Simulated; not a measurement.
# Mn2F4, r2SCAN +U with spin-orbit coupling: a self-consistent calculation at fixed positions

Program: an electronic-structure code (development build), plane waves with its own PAW datasets. The cell is a known structure type with other elements put in, at an estimated volume. It was generated, and needn't be a real material.

## Input

Lengths are in Å, energies in eV and positions fractional. Keys for the starting density, mixing and convergence are left out.

```yaml
crystal:
  lattice:
    - [4.638802, 0.0, 0.0]
    - [0.0, 4.638802, 0.0]
    - [0.0, 0.0, 3.090299]
  atoms:
    - { symbol: Mn, position: [0.0, 0.0, 0.0], spin: 4.5, spin_axis: [0.0, 0.0, 1.0] }
    - { symbol: Mn, position: [0.5, 0.5, 0.5], spin: -4.5, spin_axis: [0.0, 0.0, 1.0] }
    - { symbol: F, position: [0.3035, 0.3035, 0.0] }
    - { symbol: F, position: [0.1965, 0.8035, 0.5] }
    - { symbol: F, position: [0.6965, 0.6965, 0.0] }
    - { symbol: F, position: [0.8035, 0.1965, 0.5] }
kpoints:
  mp_grid: { grid: [4, 4, 6], shift: [0.0, 0.0, 0.0] }
magnetization:
  noncollinear: true
  spin_orbit: true
scf:
  occupations: { method: fermi_dirac }
hamiltonian:
  pseudopotentials: { kind: paw_fr }
  xc: r2scan
  hubbard:
    projectors: all-electron-ortho-atomic
    sites: [{ species: Mn, l: d, u: 4.66, j: 1.0 }]
basis:
  ecutwfc: 500
```

## Result

- Free energy: -11048.6392 eV per cell, -1841.4399 eV per atom (its zero depends on the PAW datasets)
- Energy extrapolated to zero smearing: -11048.6392 eV per cell
- Valence electrons: 58
- k-points at the start of the run: 24
- Spin: spinor wavefunctions
- Total spin moment of the cell: about (0.0, 0.0, 0.0) μB

Electrons near each atom are the smooth valence density's integral over a sphere (radii in Å: Mn 1.40, F 0.96). The spheres may overlap, only waves up to 11 Å⁻¹ are summed, and the values aren't ionic charges. The spin moments are the program's own, under a smooth weight round each atom that overlaps its neighbours', so an atom can show some of a neighbour's spin and they needn't add up to the total.

| Atom | Electrons | Spin moment (x, y, z), μB |
|---|---|---|
| Mn 1 | 14.68 | 0.00, 0.00, 4.34 |
| Mn 2 | 14.68 | 0.00, 0.00, -4.34 |
| F 3 | 6.84 | 0.00, 0.00, -0.19 |
| F 4 | 6.84 | 0.00, 0.00, 0.19 |
| F 5 | 6.84 | 0.00, 0.00, -0.19 |
| F 6 | 6.84 | 0.00, 0.00, 0.19 |

Eigenvalues of the Hubbard occupation matrices (spin and orbital together):

- Mn 1 3d: 0.02 0.03 0.03 0.08 0.08 0.99 0.99 1.00 1.00 1.00
- Mn 2 3d: 0.02 0.03 0.03 0.08 0.08 0.99 0.99 1.00 1.00 1.00

Long-wave Fourier components of the smooth valence density, as its integral over the cell times exp(-iG·r), in electrons:

| h k l | d, Å | Re | Im |
|---|---|---|---|
| 1 1 0 | 3.280 | 24.1 | 0.00 |
| 1 -1 0 | 3.280 | 24.1 | 0.00 |
| 0 1 1 | 2.572 | 12.2 | 0.00 |
| 0 1 -1 | 2.572 | 12.2 | 0.00 |
| 1 0 1 | 2.572 | 12.2 | 0.00 |
| 1 0 -1 | 2.572 | 12.2 | 0.00 |
| 0 2 0 | 2.319 | 2.99 | 0.00 |
| 2 0 0 | 2.319 | 2.99 | 0.00 |
| 1 1 1 | 2.249 | -16.2 | 0.00 |
| 1 1 -1 | 2.249 | -16.2 | 0.00 |
| 1 -1 1 | 2.249 | 16.2 | 0.00 |
| 1 -1 -1 | 2.249 | 16.2 | 0.00 |
| 1 2 0 | 2.075 | 9.87 | 0.00 |
| 1 -2 0 | 2.075 | -9.87 | 0.00 |

This state isn't known to be the ground state.
